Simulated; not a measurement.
# Mn2Sb2S4Br2, PBE: a self-consistent calculation at fixed positions

Program: an electronic-structure code (development build), plane waves with its own PAW datasets. The cell is a crystal's, with a point defect. It was generated, and needn't be a real material.

## Input

Lengths are in Å, energies in eV and positions fractional. Keys for the starting density, mixing and convergence are left out.

```yaml
crystal:
  lattice:
    - [0.042975, 3.762588, 0.010461]
    - [6.115885, -1.810603, 0.043442]
    - [0.088438, -0.024166, -9.190286]
  atoms:
    - { symbol: Mn, position: [0.985515, 0.957725, 0.503612] }
    - { symbol: Sb, position: [0.325027, 0.578475, 0.796661] }
    - { symbol: S, position: [0.703339, 0.431465, 0.175973] }
    - { symbol: S, position: [0.892125, 0.832343, 0.75602] }
    - { symbol: S, position: [0.044618, 0.179413, 0.246971] }
    - { symbol: Br, position: [0.397523, 0.727831, 0.426526] }
    - { symbol: Br, position: [0.59109, 0.253272, 0.565184] }
    - { symbol: Sb, position: [0.361382, 0.736464, 0.052236] }
    - { symbol: S, position: [0.605822, 0.264913, 0.958655] }
    - { symbol: Mn, position: [0.960194, 0.018924, 0.000827] }
kpoints:
  mp_grid: { grid: [5, 3, 2], shift: [0.0, 0.0, 0.0] }
magnetization:
  spin_polarized: false
scf:
  occupations: { method: fermi_dirac }
  lower_state_search: "off"
hamiltonian:
  pseudopotentials: { kind: paw }
  xc: pbe
total_charge: -2
basis:
  ecutwfc: 420
```

## Result

- Free energy: -29921.2416 eV per cell, -2992.1242 eV per atom (its zero depends on the PAW datasets)
- Energy extrapolated to zero smearing: -29921.0658 eV per cell
- Valence electrons: 100
- k-points at the start of the run: 16
- Spin: not polarised

Electrons near each atom are the smooth valence density's integral over a sphere (radii in Å: Mn 1.40, Sb 1.40, S 1.32, Br 1.40). The spheres may overlap, only waves up to 11 Å⁻¹ are summed, and the values aren't ionic charges.

| Atom | Electrons |
|---|---|
| Mn 1 | 14.46 |
| Sb 2 | 13.38 |
| S 3 | 5.33 |
| S 4 | 5.55 |
| S 5 | 5.28 |
| Br 6 | 6.22 |
| Br 7 | 6.16 |
| Sb 8 | 13.40 |
| S 9 | 5.43 |
| Mn 10 | 14.72 |

Long-wave Fourier components of the smooth valence density, as its integral over the cell times exp(-iG·r), in electrons:

| h k l | d, Å | Re | Im |
|---|---|---|---|
| 0 0 1 | 9.191 | 13.8 | 5.27 |
| 0 1 0 | 6.136 | 12.9 | 13.7 |
| 0 1 1 | 5.108 | -10.8 | -2.29 |
| 0 1 -1 | 5.099 | 0.83 | 8.87 |
| 0 0 2 | 4.595 | 23.8 | -2.25 |
| 0 1 2 | 3.681 | 25.7 | 0.46 |
| 0 1 -2 | 3.675 | 29.5 | 6.63 |
| 1 0 0 | 3.620 | 7.56 | -6.66 |
| 1 -1 0 | 3.574 | 14.0 | 14.7 |
| 1 0 -1 | 3.373 | -8.41 | -2.11 |
| 1 0 1 | 3.363 | -1.36 | -6.72 |
| 1 -1 -1 | 3.337 | -2.48 | 8.47 |
| 1 -1 1 | 3.325 | -8.65 | 14.3 |
| 0 2 0 | 3.068 | 5.63 | -4.04 |

This state isn't known to be the ground state.
